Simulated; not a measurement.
# SnK2Cl6, r2SCAN: a self-consistent calculation at fixed positions

Program: an electronic-structure code (development build), plane waves with its own PAW datasets. The cell is a known structure type with other elements put in, then strained and with its atoms displaced. It was generated, and needn't be a real material.

## Input

Lengths are in Å, energies in eV and positions fractional. Keys for the starting density, mixing and convergence are left out.

```yaml
crystal:
  lattice:
    - [0.088633, 5.421774, 5.215777]
    - [5.094211, 0.154601, 5.149809]
    - [5.129731, 5.391326, 0.119081]
  atoms:
    - { symbol: Sn, position: [0.987431, 0.002019, 0.976095] }
    - { symbol: K, position: [0.238651, 0.220615, 0.287353] }
    - { symbol: K, position: [0.745088, 0.788997, 0.73967] }
    - { symbol: Cl, position: [0.791877, 0.200141, 0.242037] }
    - { symbol: Cl, position: [0.272919, 0.726559, 0.22824] }
    - { symbol: Cl, position: [0.227969, 0.767384, 0.775209] }
    - { symbol: Cl, position: [0.756056, 0.222364, 0.782316] }
    - { symbol: Cl, position: [0.252456, 0.215367, 0.776195] }
    - { symbol: Cl, position: [0.771121, 0.727402, 0.274285] }
kpoints:
  mp_grid: { grid: [3, 3, 3], shift: [0.0, 0.0, 0.0] }
magnetization:
  spin_polarized: false
scf:
  occupations: { method: tetrahedron }
  lower_state_search: "off"
hamiltonian:
  pseudopotentials: { kind: paw }
  xc: r2scan
basis:
  ecutwfc: 500
```

## Result

- Free energy: -15639.0888 eV per cell, -1737.6765 eV per atom (its zero depends on the PAW datasets)
- Valence electrons: 74
- k-points at the start of the run: 14
- Spin: not polarised

Electrons near each atom are the smooth valence density's integral over a sphere (radii in Å: Sn 1.40, K 1.40, Cl 1.28). The spheres may overlap, only waves up to 11 Å⁻¹ are summed, and the values aren't ionic charges.

| Atom | Electrons |
|---|---|
| Sn 1 | 12.39 |
| K 2 | 7.77 |
| K 3 | 7.77 |
| Cl 4 | 6.24 |
| Cl 5 | 6.18 |
| Cl 6 | 6.33 |
| Cl 7 | 6.30 |
| Cl 8 | 6.22 |
| Cl 9 | 6.20 |

Long-wave Fourier components of the smooth valence density, as the integral over the cell of the density times exp(-iG·r), in electrons:

| h k l | d, Å | Re | Im |
|---|---|---|---|
| 1 1 1 | 6.107 | 13.9 | 2.29 |
| 1 0 0 | 5.969 | 14.3 | 0.64 |
| 0 0 1 | 5.925 | 12.6 | 1.51 |
| 0 1 0 | 5.874 | 17.7 | 0.29 |
| 1 0 1 | 5.326 | 7.91 | 0.50 |
| 1 1 0 | 5.121 | 8.61 | 0.48 |
| 0 1 1 | 5.066 | 8.69 | 4.28 |
| 2 1 1 | 3.758 | 11.7 | 3.61 |
| 1 1 2 | 3.715 | 11.6 | 0.31 |
| 1 -1 0 | 3.628 | 12.5 | 3.14 |
| 0 1 -1 | 3.628 | 11.6 | -4.22 |
| 1 2 1 | 3.619 | 11.7 | 0.69 |
| 1 0 -1 | 3.584 | 11.8 | -0.29 |
| 2 1 2 | 3.242 | 6.67 | 3.54 |

This state isn't known to be the ground state.
